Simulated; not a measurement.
# W3O3Cl12, PBE: a self-consistent calculation at fixed positions

Program: an electronic-structure code (development build), plane waves with its own PAW datasets. The cell is a slab in vacuum. It was generated, and needn't be a real material.

## Input

Lengths are in Å, energies in eV and positions fractional. Keys for the starting density, mixing and convergence are left out.

```yaml
crystal:
  lattice:
    - [4.04823, 0.0, 0.0]
    - [1.912337, -5.931837, 0.0]
    - [0.0, 0.0, 29.347386]
  atoms:
    - { symbol: W, position: [0.728045, 0.997441, 0.103948] }
    - { symbol: W, position: [0.146223, 0.010135, 0.315449] }
    - { symbol: W, position: [0.571953, 0.042349, 0.51591] }
    - { symbol: O, position: [0.247351, 0.990399, 0.105885] }
    - { symbol: O, position: [0.694746, 0.012962, 0.309189] }
    - { symbol: O, position: [0.122211, 0.038368, 0.51086] }
    - { symbol: Cl, position: [0.682012, 0.216974, 0.172796] }
    - { symbol: Cl, position: [0.077845, 0.214419, 0.378487] }
    - { symbol: Cl, position: [0.54614, 0.219889, 0.581475] }
    - { symbol: Cl, position: [0.668438, 0.341407, 0.060979] }
    - { symbol: Cl, position: [0.106486, 0.341376, 0.269628] }
    - { symbol: Cl, position: [0.50698, 0.355916, 0.473694] }
    - { symbol: Cl, position: [0.91329, 0.809119, 0.036427] }
    - { symbol: Cl, position: [0.324984, 0.842132, 0.240732] }
    - { symbol: Cl, position: [0.784138, 0.82107, 0.446137] }
    - { symbol: Cl, position: [0.943344, 0.700504, 0.141482] }
    - { symbol: Cl, position: [0.326826, 0.706387, 0.351853] }
    - { symbol: Cl, position: [0.809378, 0.730033, 0.555725] }
kpoints:
  mp_grid: { grid: [5, 3, 1], shift: [0.0, 0.0, 0.0] }
magnetization:
  spin_polarized: false
scf:
  occupations: { method: fermi_dirac }
  lower_state_search: "off"
hamiltonian:
  pseudopotentials: { kind: paw }
  xc: pbe
basis:
  ecutwfc: 420
```

## Result

- Free energy: -45822.3687 eV per cell, -2545.6872 eV per atom (its zero depends on the PAW datasets)
- Energy extrapolated to zero smearing: -45822.3436 eV per cell
- Valence electrons: 144
- k-points at the start of the run: 8
- Spin: not polarised

Electrons near each atom are the smooth valence density's integral over a sphere (radii in Å: W 1.40, O 0.95, Cl 1.28). The spheres may overlap, only waves up to 11 Å⁻¹ are summed, and the values aren't ionic charges.

| Atom | Electrons |
|---|---|
| W 1 | 12.60 |
| W 2 | 12.86 |
| W 3 | 12.82 |
| O 4 | 5.63 |
| O 5 | 5.67 |
| O 6 | 5.67 |
| Cl 7 | 6.16 |
| Cl 8 | 6.29 |
| Cl 9 | 6.29 |
| Cl 10 | 6.16 |
| Cl 11 | 6.17 |
| Cl 12 | 6.24 |
| Cl 13 | 6.21 |
| Cl 14 | 6.15 |
| Cl 15 | 6.17 |
| Cl 16 | 6.36 |
| Cl 17 | 6.38 |
| Cl 18 | 6.29 |

Long-wave Fourier components of the smooth valence density, as the integral over the cell of the density times exp(-iG·r), in electrons:

| h k l | d, Å | Re | Im |
|---|---|---|---|
| 0 0 1 | 29.347 | -26.5 | -66.2 |
| 0 0 2 | 14.674 | 21.7 | -17.9 |
| 0 0 3 | 9.783 | -13.5 | -8.80 |
| 0 0 4 | 7.337 | 1.64 | -41.8 |
| 0 1 0 | 5.932 | 47.5 | -4.05 |
| 0 0 5 | 5.870 | -38.6 | 13.5 |
| 0 1 1 | 5.814 | -8.83 | -15.6 |
| 0 1 -1 | 5.814 | -9.93 | 30.2 |
| 0 1 2 | 5.500 | 6.07 | -6.96 |
| 0 1 -2 | 5.500 | 7.34 | 5.88 |
| 0 1 3 | 5.072 | -1.49 | 0.41 |
| 0 1 -3 | 5.072 | -10.2 | 5.71 |
| 0 0 6 | 4.891 | 6.54 | 5.24 |
| 0 1 4 | 4.613 | -1.49 | -24.9 |

This state isn't known to be the ground state.
